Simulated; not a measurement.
# O2S2La2Cu2, revPBE +U: a self-consistent calculation at fixed positions

Program: an electronic-structure code (development build), plane waves with its own PAW datasets. The cell is strained, with displaced atoms. It was generated, and needn't be a real material.

## Input

Lengths are in Å, energies in eV and positions fractional. Keys for the starting density, mixing and convergence are left out.

```yaml
crystal:
  lattice:
    - [3.99284, -0.060845, 0.052798]
    - [-0.060845, 3.987751, -0.042688]
    - [0.112531, -0.090984, 8.395748]
  atoms:
    - { symbol: O, position: [0.238898, 0.817025, 0.001549] }
    - { symbol: O, position: [0.720088, 0.257529, 0.001488] }
    - { symbol: S, position: [0.265057, 0.174123, 0.677487] }
    - { symbol: S, position: [0.810241, 0.70978, 0.365916] }
    - { symbol: La, position: [0.281101, 0.300284, 0.166153] }
    - { symbol: La, position: [0.673429, 0.776714, 0.862179] }
    - { symbol: Cu, position: [0.23166, 0.704898, 0.50422] }
    - { symbol: Cu, position: [0.746852, 0.263798, 0.521261] }
kpoints:
  mp_grid: { grid: [5, 5, 2], shift: [0.0, 0.5, 0.5] }
magnetization:
  spin_polarized: true
scf:
  occupations: { method: cold, width: 0.0207 }
hamiltonian:
  pseudopotentials: { kind: paw }
  xc: revpbe
  hubbard:
    projectors: all-electron-ortho-atomic
    sites:
      - { species: Cu, l: d, u_eff: 3.44 }
      - { species: O, l: p, u_eff: 0.0 }
    v: [{ species: [Cu, O], l: [d, p], v: 1.43, r_cut: 4.838 }]
basis:
  ecutwfc: 420
```

## Result

- Free energy: -28727.2937 eV per cell, -3590.9117 eV per atom (its zero depends on the PAW datasets)
- Energy extrapolated to zero smearing: -28727.2937 eV per cell
- Valence electrons: 84
- k-points at the start of the run: 25
- Spin: collinear, with every site's spin moment under 0.01 μB

Electrons near each atom are the smooth valence density's integral over a sphere (radii in Å: O 0.95, S 1.32, La 1.40, Cu 1.40). The spheres may overlap, only waves up to 11 Å⁻¹ are summed, and the values aren't ionic charges.

| Atom | Electrons |
|---|---|
| O 1 | 5.76 |
| O 2 | 5.75 |
| S 3 | 5.49 |
| S 4 | 5.65 |
| La 5 | 8.32 |
| La 6 | 8.51 |
| Cu 7 | 18.88 |
| Cu 8 | 18.73 |

Long-wave Fourier components of the smooth valence density, as the integral over the cell of the density times exp(-iG·r), in electrons:

| h k l | d, Å | Re | Im |
|---|---|---|---|
| 0 0 1 | 8.392 | -19.8 | 2.72 |
| 0 0 2 | 4.196 | 35.8 | -3.79 |
| 1 0 0 | 3.990 | -1.93 | -0.76 |
| 0 1 0 | 3.986 | -4.11 | -0.50 |
| 1 0 1 | 3.641 | -9.25 | -2.51 |
| 0 1 -1 | 3.630 | 8.62 | -3.96 |
| 0 1 1 | 3.571 | 5.82 | 3.89 |
| 1 0 -1 | 3.568 | -0.68 | 2.06 |
| 1 0 2 | 2.930 | -6.49 | 2.11 |
| 0 1 -2 | 2.921 | 10.5 | 1.21 |
| 1 -1 0 | 2.863 | -25.8 | -2.39 |
| 0 1 2 | 2.860 | -17.5 | 2.40 |
| 1 0 -2 | 2.855 | 9.04 | 2.03 |
| 0 0 3 | 2.797 | -20.9 | 6.34 |

This state isn't known to be the ground state.
